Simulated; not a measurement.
# Ce2S4Rb2O4ClBi2Dy, PBE: a self-consistent calculation at fixed positions

Program: an electronic-structure code (development build), plane waves with its own PAW datasets. The cell is a stack of two films. It was generated, and needn't be a real material.

## Input

Lengths are in Å, energies in eV and positions fractional. Keys for the starting density, mixing and convergence are left out.

```yaml
crystal:
  lattice:
    - [9.062771, -0.092919, 0.23224]
    - [0.041945, -4.067061, 0.023291]
    - [0.282843, -0.062838, 11.217513]
  atoms:
    - { symbol: Ce, position: [0.437463, 0.54993, 0.156026] }
    - { symbol: Ce, position: [0.216441, 0.042922, 0.453573] }
    - { symbol: S, position: [0.64662, 0.007837, 0.131144] }
    - { symbol: S, position: [0.44012, 0.524519, 0.427502] }
    - { symbol: S, position: [0.224129, 0.058432, 0.16405] }
    - { symbol: S, position: [0.017676, 0.522519, 0.463546] }
    - { symbol: Rb, position: [0.934761, 0.539099, 0.148302] }
    - { symbol: Rb, position: [0.726678, 0.042887, 0.45031] }
    - { symbol: O, position: [0.322723, 0.527298, 0.693157] }
    - { symbol: O, position: [0.323873, 0.022138, 0.866077] }
    - { symbol: O, position: [0.634917, 0.495427, 0.693068] }
    - { symbol: O, position: [0.623725, 0.037624, 0.868043] }
    - { symbol: Cl, position: [0.976391, 0.522089, 0.858615] }
    - { symbol: Bi, position: [0.203099, 0.997095, 0.709713] }
    - { symbol: Bi, position: [0.774405, 0.017384, 0.693785] }
    - { symbol: Dy, position: [0.473927, 0.529946, 0.861092] }
kpoints:
  mp_grid: { grid: [2, 5, 2], shift: [0.5, 0.5, 0.5] }
magnetization:
  spin_polarized: false
scf:
  occupations: { method: fermi_dirac }
  lower_state_search: "off"
hamiltonian:
  pseudopotentials: { kind: paw }
  xc: pbe
basis:
  ecutwfc: 420
```

## Result

- Free energy: -62049.6313 eV per cell, -3878.1020 eV per atom (its zero depends on the PAW datasets)
- Energy extrapolated to zero smearing: -62049.0287 eV per cell
- Valence electrons: 147
- k-points at the start of the run: 10
- Spin: not polarised

Electrons near each atom are the smooth valence density's integral over a sphere (radii in Å: Ce 1.40, S 1.32, Rb 1.40, O 0.95, Cl 1.28, Bi 1.40, Dy 1.40). The spheres may overlap, only waves up to 11 Å⁻¹ are summed, and the values aren't ionic charges.

| Atom | Electrons |
|---|---|
| Ce 1 | 9.30 |
| Ce 2 | 9.35 |
| S 3 | 5.28 |
| S 4 | 5.28 |
| S 5 | 5.29 |
| S 6 | 5.35 |
| Rb 7 | 7.47 |
| Rb 8 | 7.52 |
| O 9 | 5.56 |
| O 10 | 5.57 |
| O 11 | 5.52 |
| O 12 | 5.50 |
| Cl 13 | 6.14 |
| Bi 14 | 12.81 |
| Bi 15 | 12.61 |
| Dy 16 | 17.84 |

Long-wave Fourier components of the smooth valence density, as its integral over the cell times exp(-iG·r), in electrons:

| h k l | d, Å | Re | Im |
|---|---|---|---|
| 0 0 1 | 11.206 | 0.72 | 32.2 |
| 1 0 0 | 9.053 | -22.6 | -10.6 |
| 1 0 1 | 7.223 | -16.0 | -8.52 |
| 1 0 -1 | 6.874 | -15.0 | 11.2 |
| 0 0 2 | 5.603 | -21.1 | 3.72 |
| 1 0 2 | 4.876 | 11.7 | -11.7 |
| 1 0 -2 | 4.660 | 0.23 | 14.7 |
| 2 0 0 | 4.526 | -7.48 | 2.89 |
| 2 0 1 | 4.273 | 27.2 | -1.87 |
| 2 0 -1 | 4.125 | 21.3 | 18.9 |
| 0 1 0 | 4.066 | 0.31 | 1.06 |
| 0 1 1 | 3.835 | -13.7 | 8.30 |
| 0 1 -1 | 3.809 | -13.2 | -0.33 |
| 1 1 0 | 3.737 | 14.5 | 0.06 |

This state isn't known to be the ground state.
